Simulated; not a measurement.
# CuFeSi2Sr, revPBE: a self-consistent calculation at fixed positions

Program: an electronic-structure code (development build), plane waves with its own PAW datasets. The cell is a crystal's, with a point defect. It was generated, and needn't be a real material.

## Input

Lengths are in Å, energies in eV and positions fractional. Keys for the starting density, mixing and convergence are left out.

```yaml
crystal:
  lattice:
    - [-0.032171, 4.164921, -0.096092]
    - [4.120176, -0.032171, 0.00206]
    - [2.04155, 2.180771, -4.948143]
  atoms:
    - { symbol: Cu, position: [0.749284, 0.257482, 0.509744] }
    - { symbol: Fe, position: [0.275385, 0.753382, 0.46839] }
    - { symbol: Si, position: [0.309702, 0.390092, 0.270445] }
    - { symbol: Si, position: [0.631834, 0.62881, 0.75956] }
    - { symbol: Sr, position: [0.985044, 0.96277, 0.010647] }
kpoints:
  mp_grid: { grid: [5, 5, 4], shift: [0.0, 0.5, 0.5] }
magnetization:
  spin_polarized: false
scf:
  occupations: { method: fermi_dirac, width: 0.0214 }
  lower_state_search: "off"
hamiltonian:
  pseudopotentials: { kind: paw }
  xc: revpbe
basis:
  ecutwfc: 420
```

## Result

- Free energy: -15938.2181 eV per cell, -3187.6436 eV per atom (its zero depends on the PAW datasets)
- Energy extrapolated to zero smearing: -15938.2141 eV per cell
- Valence electrons: 53
- k-points at the start of the run: 50
- Spin: not polarised

Electrons near each atom are the smooth valence density's integral over a sphere (radii in Å: Cu 1.40, Fe 1.40, Si 1.40, Sr 1.40). The spheres may overlap, only waves up to 11 Å⁻¹ are summed, and the values aren't ionic charges.

| Atom | Electrons |
|---|---|
| Cu 1 | 18.86 |
| Fe 2 | 15.85 |
| Si 3 | 3.87 |
| Si 4 | 3.47 |
| Sr 5 | 8.20 |

Long-wave Fourier components of the smooth valence density, as its integral over the cell times exp(-iG·r), in electrons:

| h k l | d, Å | Re | Im |
|---|---|---|---|
| 0 0 1 | 4.897 | -23.7 | -2.20 |
| 1 0 1 | 3.895 | 1.46 | -3.13 |
| 0 1 0 | 3.798 | 2.63 | -1.46 |
| 0 1 1 | 3.797 | 7.55 | 4.52 |
| 1 0 0 | 3.768 | 1.88 | 3.37 |
| 1 -1 0 | 2.951 | -19.3 | 0.72 |
| 1 1 1 | 2.905 | -19.3 | 2.45 |
| 1 0 2 | 2.628 | 8.79 | 3.19 |
| 1 -1 1 | 2.565 | 27.7 | -0.26 |
| 0 1 -1 | 2.559 | 2.01 | 4.46 |
| 0 1 2 | 2.558 | -1.44 | -3.53 |
| 1 1 2 | 2.534 | 26.9 | 0.72 |
| 1 0 -1 | 2.513 | 8.92 | -2.87 |
| 1 -1 -1 | 2.491 | 25.9 | -2.26 |

This state isn't known to be the ground state.
